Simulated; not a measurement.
# F6CdPd, PBEsol with spin-orbit coupling: a self-consistent calculation at fixed positions

Program: an electronic-structure code (development build), plane waves with its own PAW datasets. The cell is strained, with displaced atoms. It was generated, and needn't be a real material.

## Input

Lengths are in Å, energies in eV and positions fractional. Keys for the starting density, mixing and convergence are left out.

```yaml
crystal:
  lattice:
    - [5.268483, -0.104337, 0.113108]
    - [-2.7246, 4.582523, -0.076682]
    - [-2.557561, 1.540341, 4.741777]
  atoms:
    - { symbol: F, position: [0.293825, 0.052118, 0.817841] }
    - { symbol: F, position: [0.950319, 0.453214, 0.740039] }
    - { symbol: F, position: [0.569009, 0.740931, 0.749763] }
    - { symbol: F, position: [0.786083, 0.916393, 0.285746] }
    - { symbol: F, position: [0.046821, 0.531563, 0.282248] }
    - { symbol: F, position: [0.370921, 0.205795, 0.221296] }
    - { symbol: Cd, position: [0.53731, 0.510377, 0.523147] }
    - { symbol: Pd, position: [0.019162, 0.047908, 0.957523], spin: 1, spin_axis: [-0.45643, 0.27489, 0.84623] }
kpoints:
  mp_grid: { grid: [4, 4, 4], shift: [0.5, 0.0, 0.0] }
magnetization:
  noncollinear: true
  spin_orbit: true
scf:
  occupations: { method: fermi_dirac, width: 0.0134 }
hamiltonian:
  pseudopotentials: { kind: paw_fr }
  xc: pbesol
basis:
  ecutwfc: 420
```

## Result

- Free energy: -19891.0354 eV per cell, -2486.3794 eV per atom (its zero depends on the PAW datasets)
- Energy extrapolated to zero smearing: -19891.0354 eV per cell
- Valence electrons: 80
- k-points at the start of the run: 64
- Spin: spinor wavefunctions, with every site's spin moment under 0.01 μB

Electrons near each atom are the smooth valence density's integral over a sphere (radii in Å: F 0.96, Cd 1.40, Pd 1.40). The spheres may overlap, only waves up to 11 Å⁻¹ are summed, and the values aren't ionic charges.

| Atom | Electrons |
|---|---|
| F 1 | 6.63 |
| F 2 | 6.61 |
| F 3 | 6.63 |
| F 4 | 6.61 |
| F 5 | 6.51 |
| F 6 | 6.66 |
| Cd 7 | 18.82 |
| Pd 8 | 17.25 |

Long-wave Fourier components of the smooth valence density, as its integral over the cell times exp(-iG·r), in electrons:

| h k l | d, Å | Re | Im |
|---|---|---|---|
| 0 0 1 | 4.801 | -1.72 | 5.95 |
| 1 -1 -1 | 4.354 | -0.73 | -1.37 |
| 0 1 0 | 4.329 | -2.13 | -2.23 |
| 1 0 0 | 4.313 | -0.04 | 0.35 |
| 1 -1 0 | 3.971 | 26.7 | -1.17 |
| 0 1 1 | 3.820 | 26.9 | -8.15 |
| 1 0 -1 | 3.745 | 23.2 | -6.31 |
| 1 0 1 | 2.852 | 20.5 | -10.5 |
| 0 1 -1 | 2.829 | 28.1 | -5.53 |
| 1 -1 -2 | 2.786 | 23.8 | -2.42 |
| 1 -2 -1 | 2.664 | 10.3 | 4.17 |
| 2 -1 -1 | 2.631 | 10.2 | -4.58 |
| 1 1 0 | 2.575 | 1.79 | -9.81 |
| 1 -1 1 | 2.494 | -1.33 | 1.01 |

This state isn't known to be the ground state.
